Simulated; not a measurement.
# Ni5Dy, PBE: a self-consistent calculation at fixed positions

Program: an electronic-structure code (development build), plane waves with its own PAW datasets. The cell is a slab in vacuum. It was generated, and needn't be a real material.

## Input

Lengths are in Å, energies in eV and positions fractional. Keys for the starting density, mixing and convergence are left out.

```yaml
crystal:
  lattice:
    - [5.001609, 0.0, 0.0]
    - [-2.315015, 4.217617, 0.0]
    - [0.0, 0.0, 13.708622]
  atoms:
    - { symbol: Ni, position: [0.479595, 0.984074, 0.073381] }
    - { symbol: Ni, position: [0.465944, 0.47597, 0.075001] }
    - { symbol: Ni, position: [0.983902, 0.45316, 0.07577] }
    - { symbol: Dy, position: [0.943138, 0.956807, 0.228954] }
    - { symbol: Ni, position: [0.264417, 0.628742, 0.232696] }
    - { symbol: Ni, position: [0.618202, 0.306207, 0.230265] }
kpoints:
  mp_grid: { grid: [4, 4, 1], shift: [0.0, 0.0, 0.0] }
magnetization:
  spin_polarized: false
scf:
  occupations: { method: fermi_dirac }
  lower_state_search: "off"
hamiltonian:
  pseudopotentials: { kind: paw }
  xc: pbe
basis:
  ecutwfc: 420
```

## Result

- Free energy: -39796.2605 eV per cell, -6632.7101 eV per atom (its zero depends on the PAW datasets)
- Energy extrapolated to zero smearing: -39795.6446 eV per cell
- Valence electrons: 110
- k-points at the start of the run: 10
- Spin: not polarised

Electrons near each atom are the smooth valence density's integral over a sphere (radii in Å: Ni 1.38, Dy 1.40). The spheres may overlap, only waves up to 11 Å⁻¹ are summed, and the values aren't ionic charges.

| Atom | Electrons |
|---|---|
| Ni 1 | 17.47 |
| Ni 2 | 17.50 |
| Ni 3 | 17.45 |
| Dy 4 | 17.87 |
| Ni 5 | 17.41 |
| Ni 6 | 17.41 |

Long-wave Fourier components of the smooth valence density, as its integral over the cell times exp(-iG·r), in electrons:

| h k l | d, Å | Re | Im |
|---|---|---|---|
| 0 0 1 | 13.709 | 54.1 | -78.5 |
| 0 0 2 | 6.854 | -20.3 | -53.6 |
| 0 0 3 | 4.569 | -9.58 | -2.32 |
| 1 0 0 | 4.385 | -13.6 | -3.29 |
| 1 -1 0 | 4.218 | -16.0 | 2.14 |
| 0 1 0 | 4.218 | -16.0 | -4.49 |
| 1 0 1 | 4.176 | -14.3 | 2.21 |
| 1 0 -1 | 4.176 | -11.7 | -8.08 |
| 1 -1 1 | 4.032 | -12.8 | 10.5 |
| 1 -1 -1 | 4.032 | -13.4 | -4.96 |
| 0 1 1 | 4.031 | -14.3 | 3.61 |
| 0 1 -1 | 4.031 | -10.9 | -12.9 |
| 1 0 2 | 3.693 | -12.1 | 8.53 |
| 1 0 -2 | 3.693 | -7.67 | -13.1 |

This state isn't known to be the ground state.
